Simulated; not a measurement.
# S2ErNaO6H6Y2, PBE: a self-consistent calculation at fixed positions

Program: an electronic-structure code (development build), plane waves with its own PAW datasets. The cell is a stack of two films. It was generated, and needn't be a real material.

## Input

Lengths are in Å, energies in eV and positions fractional. Keys for the starting density, mixing and convergence are left out.

```yaml
crystal:
  lattice:
    - [6.644014, 0.050534, -0.099971]
    - [-0.522899, 3.59435, -0.032465]
    - [-0.13461, -0.099611, 8.981096]
  atoms:
    - { symbol: S, position: [0.479393, 0.279445, 0.357623] }
    - { symbol: S, position: [0.979211, 0.541256, 0.150628] }
    - { symbol: Er, position: [0.73929, 0.929448, 0.247603] }
    - { symbol: Na, position: [0.264999, 0.148359, 0.042112] }
    - { symbol: O, position: [0.426628, 0.114799, 0.934179] }
    - { symbol: O, position: [0.672904, 0.591488, 0.767053] }
    - { symbol: O, position: [0.560541, 0.062017, 0.542248] }
    - { symbol: O, position: [0.20485, 0.604286, 0.498167] }
    - { symbol: O, position: [0.976585, 0.118185, 0.675236] }
    - { symbol: O, position: [0.102126, 0.59779, 0.882951] }
    - { symbol: H, position: [0.332229, 0.066399, 0.839734] }
    - { symbol: H, position: [0.516616, 0.556159, 0.772156] }
    - { symbol: H, position: [0.519995, 0.12119, 0.616048] }
    - { symbol: H, position: [0.300453, 0.601679, 0.566154] }
    - { symbol: H, position: [0.133085, 0.067443, 0.645328] }
    - { symbol: H, position: [0.152489, 0.589615, 0.79173] }
    - { symbol: "Y", position: [0.828559, 0.132077, 0.900972] }
    - { symbol: "Y", position: [0.825678, 0.57899, 0.528498] }
kpoints:
  mp_grid: { grid: [3, 5, 2], shift: [0.5, 0.0, 0.0] }
magnetization:
  spin_polarized: false
scf:
  occupations: { method: fermi_dirac }
  lower_state_search: "off"
hamiltonian:
  pseudopotentials: { kind: paw }
  xc: pbe
basis:
  ecutwfc: 420
```

## Result

- Free energy: -26574.0102 eV per cell, -1476.3339 eV per atom (its zero depends on the PAW datasets)
- Energy extrapolated to zero smearing: -26573.7319 eV per cell
- Valence electrons: 107
- k-points at the start of the run: 16
- Spin: not polarised

Electrons near each atom are the smooth valence density's integral over a sphere (radii in Å: S 1.32, Er 1.40, Na 1.40, O 0.95, H 0.66, Y 1.40). The spheres may overlap, only waves up to 11 Å⁻¹ are summed, and the values aren't ionic charges.

| Atom | Electrons |
|---|---|
| S 1 | 5.39 |
| S 2 | 5.45 |
| Er 3 | 20.31 |
| Na 4 | 10.36 |
| O 5 | 5.94 |
| O 6 | 5.81 |
| O 7 | 6.06 |
| O 8 | 5.85 |
| O 9 | 5.74 |
| O 10 | 5.91 |
| H 11 | 0.91 |
| H 12 | 0.90 |
| H 13 | 1.78 |
| H 14 | 1.37 |
| H 15 | 0.73 |
| H 16 | 1.28 |
| Y 17 | 8.86 |
| Y 18 | 8.88 |

Long-wave Fourier components of the smooth valence density, as its integral over the cell times exp(-iG·r), in electrons:

| h k l | d, Å | Re | Im |
|---|---|---|---|
| 0 0 1 | 8.976 | 1.67 | -1.26 |
| 1 0 0 | 6.579 | 3.83 | 21.1 |
| 1 0 -1 | 5.392 | -6.02 | -14.0 |
| 1 0 1 | 5.225 | 13.8 | -3.34 |
| 0 0 2 | 4.488 | 0.49 | 3.21 |
| 1 0 -2 | 3.766 | -1.77 | -19.1 |
| 1 0 2 | 3.652 | -2.10 | -31.3 |
| 0 1 0 | 3.598 | 13.1 | -2.77 |
| 0 1 -1 | 3.365 | 3.25 | 2.07 |
| 1 -1 0 | 3.356 | -1.39 | 4.84 |
| 0 1 1 | 3.314 | 14.5 | -21.1 |
| 2 0 0 | 3.290 | -17.2 | 0.46 |
| 1 -1 1 | 3.147 | 12.3 | -7.16 |
| 1 -1 -1 | 3.139 | -4.97 | 2.42 |

This state isn't known to be the ground state.
